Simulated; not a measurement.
# CaSn, r2SCAN: a self-consistent calculation at fixed positions

Program: an electronic-structure code (development build), plane waves with its own PAW datasets. The system is an isolated atom, molecule or cluster in a periodic box.

## Input

Lengths are in Å, energies in eV and positions fractional. Keys for the starting density, mixing and convergence are left out.

```yaml
crystal:
  lattice:
    - [13.836998, 0.0, 0.0]
    - [0.0, 10.023866, 0.0]
    - [0.0, 0.0, 14.816367]
  atoms:
    - { symbol: Ca, position: [0.544931, 0.24746, 0.230561] }
    - { symbol: Sn, position: [0.368165, 0.153734, 0.038821] }
kpoints:
  mp_grid: { grid: [1, 1, 1], shift: [0.0, 0.0, 0.0] }
magnetization:
  spin_polarized: false
scf:
  occupations: { method: gaussian, width: 0.0864 }
  lower_state_search: "off"
hamiltonian:
  pseudopotentials: { kind: paw }
  xc: r2scan
basis:
  ecutwfc: 500
```

## Result

- Free energy: -7855.0755 eV per cell, -3927.5378 eV per atom (its zero depends on the PAW datasets)
- Energy extrapolated to zero smearing: -7855.0147 eV per cell
- Valence electrons: 24
- k-points at the start of the run: 1
- Spin: not polarised

Electrons near each atom are the smooth valence density's integral over a sphere (radii in Å: Ca 1.40, Sn 1.40). The spheres may overlap, only waves up to 11 Å⁻¹ are summed, and the values aren't ionic charges.

| Atom | Electrons |
|---|---|
| Ca 1 | 8.19 |
| Sn 2 | 11.96 |

Long-wave Fourier components of the smooth valence density, as its integral over the cell times exp(-iG·r), in electrons:

| h k l | d, Å | Re | Im |
|---|---|---|---|
| 0 0 1 | 14.816 | 14.6 | -12.7 |
| 1 0 0 | 13.837 | -18.3 | -7.54 |
| 1 0 1 | 10.113 | -9.84 | 1.59 |
| 1 0 -1 | 10.113 | -9.91 | -20.0 |
| 0 1 0 | 10.024 | 7.72 | -20.0 |
| 0 1 1 | 8.302 | -4.10 | -13.4 |
| 0 1 -1 | 8.302 | 18.4 | -9.45 |
| 1 1 0 | 8.118 | -10.5 | 10.2 |
| 1 -1 0 | 8.118 | 0.29 | -20.9 |
| 0 0 2 | 7.408 | 2.91 | -8.10 |
| 1 1 1 | 7.119 | -3.30 | 3.65 |
| 1 1 -1 | 7.119 | -20.2 | 1.86 |
| 1 -1 1 | 7.119 | -8.59 | -11.1 |
| 1 -1 -1 | 7.119 | 13.3 | -14.6 |

This state isn't known to be the ground state.
